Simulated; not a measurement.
# NaBiCs2Cl6, r2SCAN: a self-consistent calculation at fixed positions

Program: an electronic-structure code (development build), plane waves with its own PAW datasets. The cell is strained, with displaced atoms. It was generated, and needn't be a real material.

## Input

Lengths are in Å, energies in eV and positions fractional. Keys for the starting density, mixing and convergence are left out.

```yaml
crystal:
  lattice:
    - [0.319366, 5.397173, 5.382284]
    - [5.549428, 0.00695, 5.6947]
    - [5.5185, 5.678662, 0.037878]
  atoms:
    - { symbol: Na, position: [0.063969, 0.973107, 0.977296] }
    - { symbol: Bi, position: [0.481163, 0.537459, 0.494476] }
    - { symbol: Cs, position: [0.231776, 0.265965, 0.239955] }
    - { symbol: Cs, position: [0.718059, 0.789788, 0.736773] }
    - { symbol: Cl, position: [0.746771, 0.263693, 0.256142] }
    - { symbol: Cl, position: [0.269814, 0.707217, 0.266376] }
    - { symbol: Cl, position: [0.264936, 0.749042, 0.744762] }
    - { symbol: Cl, position: [0.725827, 0.22385, 0.801182] }
    - { symbol: Cl, position: [0.237932, 0.253177, 0.763481] }
    - { symbol: Cl, position: [0.763514, 0.728071, 0.219148] }
kpoints:
  mp_grid: { grid: [3, 3, 3], shift: [0.0, 0.5, 0.5] }
magnetization:
  spin_polarized: false
scf:
  occupations: { method: fermi_dirac, width: 0.0144 }
  lower_state_search: "off"
hamiltonian:
  pseudopotentials: { kind: paw }
  xc: r2scan
basis:
  ecutwfc: 500
```

## Result

- Free energy: -31790.3420 eV per cell, -3179.0342 eV per atom (its zero depends on the PAW datasets)
- Energy extrapolated to zero smearing: -31790.3420 eV per cell
- Valence electrons: 84
- k-points at the start of the run: 14
- Spin: not polarised

Electrons near each atom are the smooth valence density's integral over a sphere (radii in Å: Na 1.40, Bi 1.40, Cs 1.40, Cl 1.28). The spheres may overlap, only waves up to 11 Å⁻¹ are summed, and the values aren't ionic charges.

| Atom | Electrons |
|---|---|
| Na 1 | 8.31 |
| Bi 2 | 12.61 |
| Cs 3 | 6.67 |
| Cs 4 | 6.67 |
| Cl 5 | 6.21 |
| Cl 6 | 6.27 |
| Cl 7 | 6.29 |
| Cl 8 | 6.19 |
| Cl 9 | 6.22 |
| Cl 10 | 6.22 |

Long-wave Fourier components of the smooth valence density, as the integral over the cell of the density times exp(-iG·r), in electrons:

| h k l | d, Å | Re | Im |
|---|---|---|---|
| 1 1 1 | 6.462 | -6.34 | 0.11 |
| 0 1 0 | 6.442 | -5.26 | 3.53 |
| 0 0 1 | 6.392 | -1.91 | 0.65 |
| 1 0 0 | 5.970 | -6.61 | -4.45 |
| 1 0 1 | 5.523 | 19.1 | -0.62 |
| 1 1 0 | 5.505 | 18.2 | -1.85 |
| 0 1 1 | 5.360 | 17.9 | 3.14 |
| 0 1 -1 | 4.005 | 17.0 | -9.23 |
| 1 2 1 | 3.974 | 16.2 | -1.80 |
| 1 1 2 | 3.957 | 16.3 | 5.27 |
| 2 1 1 | 3.801 | 15.2 | -3.58 |
| 1 -1 0 | 3.744 | 14.1 | 3.38 |
| 1 0 -1 | 3.719 | 14.6 | 0.60 |
| 1 2 0 | 3.408 | -1.45 | 2.96 |

This state isn't known to be the ground state.
